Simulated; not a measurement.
# O6Ga2B2Ba, PBE: a self-consistent calculation at fixed positions

Program: an electronic-structure code (development build), plane waves with its own PAW datasets. The cell is a known structure type with other elements put in, at an estimated volume. It was generated, and needn't be a real material.

## Input

Lengths are in Å, energies in eV and positions fractional. Keys for the starting density, mixing and convergence are left out.

```yaml
crystal:
  lattice:
    - [0.0, 5.103931, 0.0]
    - [4.527014, -2.551966, 0.0]
    - [-1.46848, 2.551966, -5.432455]
  atoms:
    - { symbol: O, position: [0.278, 0.378, 0.822] }
    - { symbol: O, position: [0.722, 0.622, 0.178] }
    - { symbol: Ga, position: [0.21117, 0.73919, 0.31685] }
    - { symbol: Ga, position: [0.78883, 0.26081, 0.68315] }
    - { symbol: O, position: [0.297, 0.7617, 0.7257] }
    - { symbol: O, position: [0.261, 0.2383, 0.2743] }
    - { symbol: O, position: [0.703, 0.2383, 0.2743] }
    - { symbol: O, position: [0.739, 0.7617, 0.7257] }
    - { symbol: B, position: [0.437, 0.626, 0.752] }
    - { symbol: B, position: [0.563, 0.374, 0.248] }
    - { symbol: Ba, position: [0.0, 0.0, 0.0] }
kpoints:
  mp_grid: { grid: [4, 4, 4], shift: [0.0, 0.0, 0.0] }
magnetization:
  spin_polarized: false
scf:
  occupations: { method: tetrahedron }
  lower_state_search: "off"
hamiltonian:
  pseudopotentials: { kind: paw }
  xc: pbe
basis:
  ecutwfc: 420
```

## Result

- Free energy: -17229.1920 eV per cell, -1566.2902 eV per atom (its zero depends on the PAW datasets)
- Valence electrons: 78
- k-points at the start of the run: 24
- Spin: not polarised

Electrons near each atom are the smooth valence density's integral over a sphere (radii in Å: O 0.95, Ga 1.40, B 1.15, Ba 1.40). The spheres may overlap, only waves up to 11 Å⁻¹ are summed, and the values aren't ionic charges.

| Atom | Electrons |
|---|---|
| O 1 | 5.95 |
| O 2 | 5.95 |
| Ga 3 | 11.46 |
| Ga 4 | 11.46 |
| O 5 | 5.92 |
| O 6 | 5.92 |
| O 7 | 5.92 |
| O 8 | 5.92 |
| B 9 | 6.42 |
| B 10 | 6.42 |
| Ba 11 | 8.13 |

Long-wave Fourier components of the smooth valence density, as its integral over the cell times exp(-iG·r), in electrons:

| h k l | d, Å | Re | Im |
|---|---|---|---|
| 0 0 1 | 5.433 | -0.56 | 0.00 |
| 0 1 0 | 4.370 | -4.26 | 0.00 |
| 1 -1 1 | 4.285 | 1.88 | 0.00 |
| 1 0 0 | 4.285 | 1.88 | 0.00 |
| 0 1 -1 | 3.945 | 0.07 | 0.00 |
| 1 -1 0 | 3.909 | -4.87 | 0.00 |
| 1 0 1 | 3.909 | -4.87 | 0.00 |
| 0 1 1 | 3.040 | 3.58 | 0.00 |
| 1 0 -1 | 2.998 | 8.96 | 0.00 |
| 1 -1 2 | 2.998 | 8.96 | 0.00 |
| 0 0 2 | 2.716 | -32.0 | 0.00 |
| 0 1 -2 | 2.636 | 10.4 | 0.00 |
| 1 -1 -1 | 2.633 | 24.2 | 0.00 |
| 1 0 2 | 2.633 | 24.2 | 0.00 |

This state isn't known to be the ground state.
